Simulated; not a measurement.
# Ag4Tb4, PBE: a self-consistent calculation at fixed positions

Program: an electronic-structure code (development build), plane waves with its own PAW datasets. The cell is disordered. It was generated, and needn't be a real material.

## Input

Lengths are in Å, energies in eV and positions fractional. Keys for the starting density, mixing and convergence are left out.

```yaml
crystal:
  lattice:
    - [6.44802, 1.88555, -0.667766]
    - [0.038592, 5.489711, 1.475451]
    - [0.217751, 0.120188, 5.490262]
  atoms:
    - { symbol: Ag, position: [0.546826, 0.957309, 0.414855] }
    - { symbol: Ag, position: [0.999466, 0.746356, 0.916085] }
    - { symbol: Ag, position: [0.704864, 0.338043, 0.441668] }
    - { symbol: Ag, position: [0.28183, 0.272901, 0.023608] }
    - { symbol: Tb, position: [0.097201, 0.958717, 0.406552] }
    - { symbol: Tb, position: [0.430701, 0.731521, 0.019231] }
    - { symbol: Tb, position: [0.235311, 0.397397, 0.486941] }
    - { symbol: Tb, position: [0.721026, 0.209842, 0.976658] }
kpoints:
  mp_grid: { grid: [3, 4, 4], shift: [0.5, 0.0, 0.5] }
magnetization:
  spin_polarized: false
scf:
  occupations: { method: fermi_dirac }
  lower_state_search: "off"
hamiltonian:
  pseudopotentials: { kind: paw }
  xc: pbe
basis:
  ecutwfc: 420
```

## Result

- Free energy: -70116.2893 eV per cell, -8764.5362 eV per atom (its zero depends on the PAW datasets)
- Energy extrapolated to zero smearing: -70114.7404 eV per cell
- Valence electrons: 152
- k-points at the start of the run: 24
- Spin: not polarised

Electrons near each atom are the smooth valence density's integral over a sphere (radii in Å: Ag 1.40, Tb 1.40). The spheres may overlap, only waves up to 11 Å⁻¹ are summed, and the values aren't ionic charges.

| Atom | Electrons |
|---|---|
| Ag 1 | 18.18 |
| Ag 2 | 18.10 |
| Ag 3 | 18.19 |
| Ag 4 | 18.33 |
| Tb 5 | 17.06 |
| Tb 6 | 16.96 |
| Tb 7 | 17.03 |
| Tb 8 | 16.99 |

Long-wave Fourier components of the smooth valence density, as the integral over the cell of the density times exp(-iG·r), in electrons:

| h k l | d, Å | Re | Im |
|---|---|---|---|
| 1 0 0 | 6.476 | -10.4 | -12.2 |
| 0 1 0 | 5.242 | 9.23 | -14.5 |
| 0 0 1 | 5.227 | 3.31 | -18.1 |
| 1 1 0 | 4.773 | 9.72 | 17.0 |
| 0 1 1 | 4.438 | -13.5 | 2.39 |
| 1 0 -1 | 4.365 | 3.47 | -15.1 |
| 1 1 1 | 3.886 | -8.59 | 7.76 |
| 1 0 1 | 3.824 | -2.60 | 7.94 |
| 1 -1 0 | 3.614 | -9.47 | -3.41 |
| 1 -1 -1 | 3.471 | -1.83 | 0.08 |
| 1 1 -1 | 3.248 | 13.7 | 9.19 |
| 0 1 -1 | 3.240 | 1.43 | 20.1 |
| 2 0 0 | 3.238 | -10.6 | -18.0 |
| 2 1 0 | 3.177 | 16.6 | 48.9 |

This state isn't known to be the ground state. Spin polarisation was switched off, and a magnetic state may lie much lower.
